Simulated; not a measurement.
# B4P2Fe10, PBE: a self-consistent calculation at fixed positions

Program: an electronic-structure code (development build), plane waves with its own PAW datasets. The cell is strained, with displaced atoms. It was generated, and needn't be a real material.

## Input

Lengths are in Å, energies in eV and positions fractional. Keys for the starting density, mixing and convergence are left out.

```yaml
crystal:
  lattice:
    - [-0.001075, 5.436232, 0.005914]
    - [5.346116, -0.001075, 0.034627]
    - [2.63989, 2.712005, -5.031581]
  atoms:
    - { symbol: B, position: [0.858967, 0.371029, 0.984741] }
    - { symbol: B, position: [0.375312, 0.116465, 0.990971] }
    - { symbol: B, position: [0.134984, 0.629857, 0.023649] }
    - { symbol: B, position: [0.639364, 0.855239, 0.980778] }
    - { symbol: P, position: [0.267325, 0.262024, 0.49818] }
    - { symbol: P, position: [0.750723, 0.752812, 0.516761] }
    - { symbol: Fe, position: [0.999426, 0.000707, 0.982051] }
    - { symbol: Fe, position: [0.498898, 0.534138, 0.99921] }
    - { symbol: Fe, position: [0.772171, 0.29752, 0.686759] }
    - { symbol: Fe, position: [0.318288, 0.498897, 0.740314] }
    - { symbol: Fe, position: [0.474973, 0.984016, 0.708802] }
    - { symbol: Fe, position: [0.959863, 0.844076, 0.704196] }
    - { symbol: Fe, position: [0.689642, 0.505682, 0.291645] }
    - { symbol: Fe, position: [0.218746, 0.728217, 0.258986] }
    - { symbol: Fe, position: [0.063652, 0.247736, 0.272873] }
    - { symbol: Fe, position: [0.551859, 0.007259, 0.263065] }
kpoints:
  mp_grid: { grid: [4, 4, 4], shift: [0.0, 0.5, 0.0] }
magnetization:
  spin_polarized: false
scf:
  occupations: { method: fermi_dirac }
  lower_state_search: "off"
hamiltonian:
  pseudopotentials: { kind: paw }
  xc: pbe
basis:
  ecutwfc: 420
```

## Result

- Free energy: -46942.2694 eV per cell, -2933.8918 eV per atom (its zero depends on the PAW datasets)
- Energy extrapolated to zero smearing: -46941.9251 eV per cell
- Valence electrons: 182
- k-points at the start of the run: 32
- Spin: not polarised

Electrons near each atom are the smooth valence density's integral over a sphere (radii in Å: B 1.15, P 1.39, Fe 1.40). The spheres may overlap, only waves up to 11 Å⁻¹ are summed, and the values aren't ionic charges.

| Atom | Electrons |
|---|---|
| B 1 | 3.01 |
| B 2 | 3.35 |
| B 3 | 3.52 |
| B 4 | 3.73 |
| P 5 | 5.57 |
| P 6 | 5.62 |
| Fe 7 | 16.70 |
| Fe 8 | 17.21 |
| Fe 9 | 16.54 |
| Fe 10 | 16.52 |
| Fe 11 | 16.86 |
| Fe 12 | 16.73 |
| Fe 13 | 16.52 |
| Fe 14 | 16.71 |
| Fe 15 | 16.63 |
| Fe 16 | 16.43 |

Long-wave Fourier components of the smooth valence density, as its integral over the cell times exp(-iG·r), in electrons:

| h k l | d, Å | Re | Im |
|---|---|---|---|
| 0 0 1 | 5.051 | 8.76 | 0.80 |
| 1 0 0 | 4.792 | -7.43 | 0.91 |
| 1 0 1 | 4.783 | -4.45 | -7.51 |
| 0 1 0 | 4.751 | 1.96 | 2.50 |
| 0 1 1 | 4.700 | -0.74 | 12.1 |
| 1 -1 0 | 3.812 | 1.97 | 5.92 |
| 1 1 1 | 3.811 | -5.04 | 9.10 |
| 1 1 0 | 3.058 | 24.4 | -2.13 |
| 1 -1 1 | 3.054 | 22.8 | 12.8 |
| 1 -1 -1 | 3.032 | 19.0 | -0.59 |
| 1 1 2 | 3.027 | 22.0 | -5.92 |
| 0 1 -1 | 2.866 | -0.10 | -0.31 |
| 1 0 -1 | 2.866 | 3.03 | -5.39 |
| 1 0 2 | 2.860 | 9.23 | 4.47 |

This state isn't known to be the ground state.
